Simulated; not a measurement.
# Bi2Pb4Te2Se5, r2SCAN: a self-consistent calculation at fixed positions

Program: an electronic-structure code (development build), plane waves with its own PAW datasets. The cell is a known structure type with other elements put in, then strained and with its atoms displaced. It was generated, and needn't be a real material.

## Input

Lengths are in Å, energies in eV and positions fractional. Keys for the starting density, mixing and convergence are left out.

```yaml
crystal:
  lattice:
    - [2.317835, 3.960726, -0.04065]
    - [-2.076229, 3.821234, -0.067588]
    - [0.070628, -2.944661, 24.225972]
  atoms:
    - { symbol: Bi, position: [0.549236, 0.501213, 0.640699] }
    - { symbol: Bi, position: [0.473331, 0.434496, 0.372115] }
    - { symbol: Pb, position: [0.927798, 0.94279, 0.79357] }
    - { symbol: Pb, position: [0.076299, 0.080125, 0.21904] }
    - { symbol: Pb, position: [0.338533, 0.268763, 0.92309] }
    - { symbol: Pb, position: [0.693886, 0.672992, 0.065085] }
    - { symbol: Te, position: [0.823107, 0.84944, 0.570713] }
    - { symbol: Te, position: [0.116866, 0.179932, 0.441757] }
    - { symbol: Se, position: [0.205564, 0.217461, 0.706947] }
    - { symbol: Se, position: [0.714336, 0.792782, 0.284389] }
    - { symbol: Se, position: [0.620596, 0.601582, 0.851117] }
    - { symbol: Se, position: [0.396994, 0.37556, 0.155869] }
    - { symbol: Se, position: [0.049856, 0.979747, 0.996865] }
kpoints:
  mp_grid: { grid: [5, 5, 1], shift: [0.0, 0.5, 0.5] }
magnetization:
  spin_polarized: false
scf:
  occupations: { method: cold, width: 0.0202 }
  lower_state_search: "off"
hamiltonian:
  pseudopotentials: { kind: paw }
  xc: r2scan
basis:
  ecutwfc: 500
```

## Result

- Free energy: -113891.5073 eV per cell, -8760.8852 eV per atom (its zero depends on the PAW datasets)
- Energy extrapolated to zero smearing: -113891.5073 eV per cell
- Valence electrons: 198
- k-points at the start of the run: 13
- Spin: not polarised

Electrons near each atom are the smooth valence density's integral over a sphere (radii in Å: Bi 1.40, Pb 1.40, Te 1.40, Se 1.40). The spheres may overlap, only waves up to 11 Å⁻¹ are summed, and the values aren't ionic charges.

| Atom | Electrons |
|---|---|
| Bi 1 | 12.67 |
| Bi 2 | 12.61 |
| Pb 3 | 11.88 |
| Pb 4 | 11.87 |
| Pb 5 | 11.86 |
| Pb 6 | 11.79 |
| Te 7 | 14.08 |
| Te 8 | 14.03 |
| Se 9 | 14.96 |
| Se 10 | 14.96 |
| Se 11 | 15.09 |
| Se 12 | 14.95 |
| Se 13 | 15.00 |

Long-wave Fourier components of the smooth valence density, as its integral over the cell times exp(-iG·r), in electrons:

| h k l | d, Å | Re | Im |
|---|---|---|---|
| 0 0 1 | 24.181 | 9.06 | 2.28 |
| 0 0 2 | 12.091 | -11.7 | 1.22 |
| 0 0 3 | 8.060 | 7.41 | 5.59 |
| 0 0 4 | 6.045 | -8.06 | 6.08 |
| 0 0 5 | 4.836 | 17.9 | -12.7 |
| 0 0 6 | 4.030 | 1.61 | -2.34 |
| 1 0 0 | 3.921 | -3.64 | 1.85 |
| 1 0 -1 | 3.906 | -1.41 | -9.08 |
| 1 1 -1 | 3.884 | 2.07 | -5.30 |
| 1 1 0 | 3.850 | -0.38 | -8.08 |
| 1 0 1 | 3.837 | -3.65 | 1.17 |
| 1 1 -2 | 3.821 | -5.12 | -2.55 |
| 1 0 -2 | 3.793 | 9.96 | -1.00 |
| 1 1 1 | 3.725 | 12.4 | -0.38 |

This state isn't known to be the ground state.
